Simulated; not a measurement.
# Pt4Al8, a composed functional: a self-consistent calculation at fixed positions

Program: an electronic-structure code (development build), plane waves with its own PAW datasets. The cell is a slab in vacuum. It was generated, and needn't be a real material.

## Input

Lengths are in Å, energies in eV and positions fractional. Keys for the starting density, mixing and convergence are left out.

```yaml
crystal:
  lattice:
    - [4.311015, 0.0, 0.0]
    - [2.126629, 3.770373, 0.0]
    - [0.0, 0.0, 22.465646]
  atoms:
    - { symbol: Pt, position: [0.148945, 0.187503, 0.082715] }
    - { symbol: Pt, position: [0.503945, 0.513578, 0.231809] }
    - { symbol: Pt, position: [0.833698, 0.83517, 0.393387] }
    - { symbol: Pt, position: [0.192337, 0.177159, 0.542506] }
    - { symbol: Al, position: [0.527762, 0.483975, 0.114236] }
    - { symbol: Al, position: [0.881522, 0.812568, 0.263516] }
    - { symbol: Al, position: [0.215998, 0.14186, 0.428649] }
    - { symbol: Al, position: [0.526448, 0.509693, 0.58728] }
    - { symbol: Al, position: [0.824449, 0.799366, 0.039055] }
    - { symbol: Al, position: [0.158813, 0.178856, 0.196225] }
    - { symbol: Al, position: [0.519771, 0.519024, 0.346523] }
    - { symbol: Al, position: [0.850378, 0.828418, 0.50128] }
kpoints:
  mp_grid: { grid: [5, 5, 1], shift: [0.0, 0.5, 0.0] }
magnetization:
  spin_polarized: false
scf:
  occupations: { method: fermi_dirac }
  lower_state_search: "off"
hamiltonian:
  pseudopotentials: { kind: paw }
  xc: { exchange: { pbe: 0.15, rpbe: 0.85 }, correlation: pbe }
basis:
  ecutwfc: 420
```

## Result

- Free energy: -54466.1991 eV per cell, -4538.8499 eV per atom (its zero depends on the PAW datasets)
- Energy extrapolated to zero smearing: -54466.1128 eV per cell
- Valence electrons: 96
- k-points at the start of the run: 13
- Spin: not polarised

Electrons near each atom are the smooth valence density's integral over a sphere (radii in Å: Pt 1.40, Al 1.40). The spheres may overlap, only waves up to 11 Å⁻¹ are summed, and the values aren't ionic charges.

| Atom | Electrons |
|---|---|
| Pt 1 | 17.13 |
| Pt 2 | 17.23 |
| Pt 3 | 17.18 |
| Pt 4 | 17.06 |
| Al 5 | 2.17 |
| Al 6 | 2.13 |
| Al 7 | 2.17 |
| Al 8 | 1.80 |
| Al 9 | 1.88 |
| Al 10 | 2.18 |
| Al 11 | 2.02 |
| Al 12 | 2.17 |

Long-wave Fourier components of the smooth valence density, as its integral over the cell times exp(-iG·r), in electrons:

| h k l | d, Å | Re | Im |
|---|---|---|---|
| 0 0 1 | 22.466 | -17.6 | -43.3 |
| 0 0 2 | 11.233 | 13.4 | -13.8 |
| 0 0 3 | 7.489 | -11.3 | -4.55 |
| 0 0 4 | 5.616 | 0.33 | -15.2 |
| 0 0 5 | 4.493 | 6.70 | -3.51 |
| 0 1 0 | 3.770 | 3.65 | -10.3 |
| 1 0 0 | 3.755 | 5.47 | -10.1 |
| 0 0 6 | 3.744 | -32.4 | -31.7 |
| 1 1 0 | 3.730 | -8.75 | -10.3 |
| 0 1 1 | 3.718 | -2.85 | -0.05 |
| 0 1 -1 | 3.718 | -13.0 | -15.3 |
| 1 0 1 | 3.704 | 1.15 | 0.12 |
| 1 0 -1 | 3.704 | -8.96 | -11.4 |
| 1 1 1 | 3.680 | 11.1 | -16.6 |

This state isn't known to be the ground state.
